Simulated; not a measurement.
# CmO, BLYP: a self-consistent calculation at fixed positions

Program: an electronic-structure code (development build), plane waves with its own PAW datasets. The cell matches entry 1528054 of the Crystallography Open Database, at 1.048 times its volume per atom.

## Input

Lengths are in Å, energies in eV and positions fractional. Keys for the starting density, mixing and convergence are left out.

```yaml
crystal:
  lattice:
    - [0.0, 2.585943, 2.585943]
    - [2.585943, 0.0, 2.585943]
    - [2.585943, 2.585943, 0.0]
  atoms:
    - { symbol: Cm, position: [0.0, 0.0, 0.0] }
    - { symbol: O, position: [0.5, 0.5, 0.5] }
kpoints:
  mp_grid: { grid: [6, 6, 6], shift: [0.0, 0.0, 0.0] }
magnetization:
  spin_polarized: false
scf:
  occupations: { method: fermi_dirac, width: 0.0831 }
  lower_state_search: "off"
hamiltonian:
  pseudopotentials: { kind: paw }
  xc: blyp
basis:
  ecutwfc: 420
```

## Result

- Free energy: -16796.8473 eV per cell, -8398.4236 eV per atom (its zero depends on the PAW datasets)
- Energy extrapolated to zero smearing: -16796.6640 eV per cell
- Valence electrons: 24
- k-points at the start of the run: 16
- Spin: not polarised

Electrons near each atom are the smooth valence density's integral over a sphere (radii in Å: Cm 1.40, O 0.95). The spheres may overlap, only waves up to 11 Å⁻¹ are summed, and the values aren't ionic charges.

| Atom | Electrons |
|---|---|
| Cm 1 | 15.49 |
| O 2 | 5.59 |

Long-wave Fourier components of the smooth valence density, as its integral over the cell times exp(-iG·r), in electrons:

| h k l | d, Å | Re | Im |
|---|---|---|---|
| 0 1 0 | 2.986 | 5.15 | 0.00 |
| 1 0 0 | 2.986 | 5.15 | 0.00 |
| 0 0 1 | 2.986 | 5.15 | 0.00 |
| 1 1 1 | 2.986 | 5.15 | 0.00 |
| 0 1 1 | 2.586 | 12.2 | 0.00 |
| 1 0 1 | 2.586 | 12.2 | 0.00 |
| 1 1 0 | 2.586 | 12.2 | 0.00 |
| 1 -1 0 | 1.829 | 7.19 | 0.00 |
| 1 2 1 | 1.829 | 7.19 | 0.00 |
| 2 1 1 | 1.829 | 7.19 | 0.00 |
| 0 1 -1 | 1.829 | 7.19 | 0.00 |
| 1 0 -1 | 1.829 | 7.19 | 0.00 |
| 1 1 2 | 1.829 | 7.19 | 0.00 |
| 0 2 1 | 1.559 | 1.20 | 0.00 |

This state isn't known to be the ground state.
